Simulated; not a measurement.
# Sr3As3Na3, RPBE with spin-orbit coupling: a self-consistent calculation at fixed positions

Program: an electronic-structure code (development build), plane waves with its own PAW datasets. The cell matches entry 8104016 of the Crystallography Open Database, at 0.993 times its volume per atom.

## Input

Lengths are in Å, energies in eV and positions fractional. Keys for the starting density, mixing and convergence are left out.

```yaml
crystal:
  lattice:
    - [3.904653, 6.763054, 0.0]
    - [-3.904653, 6.763054, 0.0]
    - [0.0, 0.0, 4.573466]
  atoms:
    - { symbol: Sr, position: [0.58365, 0.41635, 0.5] }
    - { symbol: Sr, position: [0.41635, 0.0, 0.5] }
    - { symbol: Sr, position: [0.0, 0.58365, 0.5] }
    - { symbol: As, position: [0.0, 0.0, 0.5] }
    - { symbol: As, position: [0.33333, 0.33334, 0.0] }
    - { symbol: As, position: [0.66667, 0.66666, 0.0] }
    - { symbol: Na, position: [0.24098, 0.75902, 0.0] }
    - { symbol: Na, position: [0.75902, 0.0, 0.0] }
    - { symbol: Na, position: [0.0, 0.24098, 0.0] }
kpoints:
  mp_grid: { grid: [3, 3, 4], shift: [0.0, 0.0, 0.5] }
magnetization:
  noncollinear: true
  spin_orbit: true
scf:
  occupations: { method: fermi_dirac, width: 0.0556 }
hamiltonian:
  pseudopotentials: { kind: paw_fr }
  xc: rpbe
basis:
  ecutwfc: 420
```

## Result

- Free energy: -29716.1916 eV per cell, -3301.7991 eV per atom (its zero depends on the PAW datasets)
- Energy extrapolated to zero smearing: -29716.1916 eV per cell
- Valence electrons: 102
- k-points at the start of the run: 6
- Spin: spinor wavefunctions, with every site's spin moment under 0.01 μB

Electrons near each atom are the smooth valence density's integral over a sphere (radii in Å: Sr 1.40, As 1.40, Na 1.40). The spheres may overlap, only waves up to 11 Å⁻¹ are summed, and the values aren't ionic charges.

| Atom | Electrons |
|---|---|
| Sr 1 | 8.03 |
| Sr 2 | 8.03 |
| Sr 3 | 8.03 |
| As 4 | 14.05 |
| As 5 | 14.06 |
| As 6 | 14.06 |
| Na 7 | 8.36 |
| Na 8 | 8.36 |
| Na 9 | 8.36 |

Long-wave Fourier components of the smooth valence density, as its integral over the cell times exp(-iG·r), in electrons:

| h k l | d, Å | Re | Im |
|---|---|---|---|
| 0 1 0 | 6.763 | 3.20 | 0.00 |
| 1 1 0 | 6.763 | 3.20 | 0.00 |
| 1 0 0 | 6.763 | 3.20 | 0.00 |
| 0 0 1 | 4.574 | 15.4 | 0.00 |
| 1 2 0 | 3.905 | 21.8 | 2.51 |
| 1 -1 0 | 3.905 | 21.8 | 2.51 |
| 2 1 0 | 3.905 | 21.8 | -2.51 |
| 0 1 1 | 3.788 | -11.0 | 0.00 |
| 0 1 -1 | 3.788 | -11.0 | 0.00 |
| 1 1 1 | 3.788 | -11.0 | 0.00 |
| 1 1 -1 | 3.788 | -11.0 | 0.00 |
| 1 0 1 | 3.788 | -11.0 | 0.00 |
| 1 0 -1 | 3.788 | -11.0 | 0.00 |
| 0 2 0 | 3.381 | 3.63 | 0.00 |

This state isn't known to be the ground state.
